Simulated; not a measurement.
# CsI, PBE: a self-consistent calculation at fixed positions

Program: an electronic-structure code (development build), plane waves with its own PAW datasets. The cell is strained, with displaced atoms. It was generated, and needn't be a real material.

## Input

Lengths are in Å, energies in eV and positions fractional. Keys for the starting density, mixing and convergence are left out.

```yaml
crystal:
  lattice:
    - [4.648608, -0.008641, -0.048441]
    - [-0.008641, 4.82024, -0.040772]
    - [-0.048441, -0.040772, 4.478039]
  atoms:
    - { symbol: Cs, position: [0.994108, 0.098781, 0.934662] }
    - { symbol: I, position: [0.482968, 0.421356, 0.527739] }
kpoints:
  mp_grid: { grid: [4, 4, 4], shift: [0.0, 0.0, 0.0] }
magnetization:
  spin_polarized: false
scf:
  occupations: { method: fermi_dirac }
  lower_state_search: "off"
hamiltonian:
  pseudopotentials: { kind: paw }
  xc: pbe
basis:
  ecutwfc: 420
```

## Result

- Free energy: -13186.3627 eV per cell, -6593.1814 eV per atom (its zero depends on the PAW datasets)
- Energy extrapolated to zero smearing: -13186.3627 eV per cell
- Valence electrons: 26
- k-points at the start of the run: 36
- Spin: not polarised

Electrons near each atom are the smooth valence density's integral over a sphere (radii in Å: Cs 1.40, I 1.40). The spheres may overlap, only waves up to 11 Å⁻¹ are summed, and the values aren't ionic charges.

| Atom | Electrons |
|---|---|
| Cs 1 | 6.71 |
| I 2 | 15.17 |

Long-wave Fourier components of the smooth valence density, as its integral over the cell times exp(-iG·r), in electrons:

| h k l | d, Å | Re | Im |
|---|---|---|---|
| 0 1 0 | 4.820 | -7.55 | -9.82 |
| 1 0 0 | 4.648 | -8.06 | -1.25 |
| 0 0 1 | 4.477 | -8.29 | 4.40 |
| 1 -1 0 | 3.352 | 13.2 | -1.96 |
| 1 1 0 | 3.339 | 12.2 | 4.26 |
| 0 1 -1 | 3.309 | 10.5 | 3.74 |
| 1 0 -1 | 3.259 | 13.7 | 1.75 |
| 0 1 1 | 3.252 | 13.7 | 2.69 |
| 1 0 1 | 3.191 | 13.7 | 0.73 |
| 1 1 -1 | 2.712 | -5.18 | -8.44 |
| 1 -1 -1 | 2.687 | -6.61 | 2.49 |
| 1 -1 1 | 2.679 | -6.49 | 6.87 |
| 1 1 1 | 2.642 | -5.92 | -4.08 |
| 0 2 0 | 2.410 | 4.98 | 5.23 |

This state isn't known to be the ground state.
